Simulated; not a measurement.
# GeCs2, PBE: a self-consistent calculation at fixed positions

Program: an electronic-structure code (development build), plane waves with its own PAW datasets. The cell is a known structure type with other elements put in, then strained and with its atoms displaced. It was generated, and needn't be a real material.

## Input

Lengths are in Å, energies in eV and positions fractional. Keys for the starting density, mixing and convergence are left out.

```yaml
crystal:
  lattice:
    - [4.732443, -0.002037, -0.000919]
    - [-2.367986, 4.11266, -0.003847]
    - [-0.001441, -0.007797, 7.514315]
  atoms:
    - { symbol: Ge, position: [0.031583, 0.025701, 0.000974] }
    - { symbol: Cs, position: [0.358963, 0.7169, 0.244505] }
    - { symbol: Cs, position: [0.675442, 0.275023, 0.711395] }
kpoints:
  mp_grid: { grid: [5, 5, 3], shift: [0.0, 0.5, 0.0] }
magnetization:
  spin_polarized: false
scf:
  occupations: { method: fermi_dirac }
  lower_state_search: "off"
hamiltonian:
  pseudopotentials: { kind: paw }
  xc: pbe
basis:
  ecutwfc: 420
```

## Result

- Free energy: -15635.0180 eV per cell, -5211.6727 eV per atom (its zero depends on the PAW datasets)
- Energy extrapolated to zero smearing: -15634.9415 eV per cell
- Valence electrons: 32
- k-points at the start of the run: 38
- Spin: not polarised

Electrons near each atom are the smooth valence density's integral over a sphere (radii in Å: Ge 1.40, Cs 1.40). The spheres may overlap, only waves up to 11 Å⁻¹ are summed, and the values aren't ionic charges.

| Atom | Electrons |
|---|---|
| Ge 1 | 12.67 |
| Cs 2 | 6.70 |
| Cs 3 | 6.70 |

Long-wave Fourier components of the smooth valence density, as its integral over the cell times exp(-iG·r), in electrons:

| h k l | d, Å | Re | Im |
|---|---|---|---|
| 0 0 1 | 7.514 | 11.8 | -0.30 |
| 0 1 0 | 4.112 | 9.44 | -1.88 |
| 1 -1 0 | 4.103 | 4.43 | 0.49 |
| 1 0 0 | 4.100 | 5.91 | -1.66 |
| 0 0 2 | 3.757 | 2.62 | -2.40 |
| 0 1 -1 | 3.610 | 2.75 | -0.75 |
| 0 1 1 | 3.604 | 18.5 | -0.45 |
| 1 -1 1 | 3.602 | 16.9 | -0.44 |
| 1 0 -1 | 3.601 | 17.5 | -3.80 |
| 1 -1 -1 | 3.600 | 5.85 | 0.99 |
| 1 0 1 | 3.597 | 4.12 | -2.34 |
| 0 1 -2 | 2.776 | 11.0 | -1.86 |
| 1 -1 2 | 2.772 | 11.8 | -0.06 |
| 1 0 -2 | 2.772 | 10.4 | -2.29 |

This state isn't known to be the ground state.
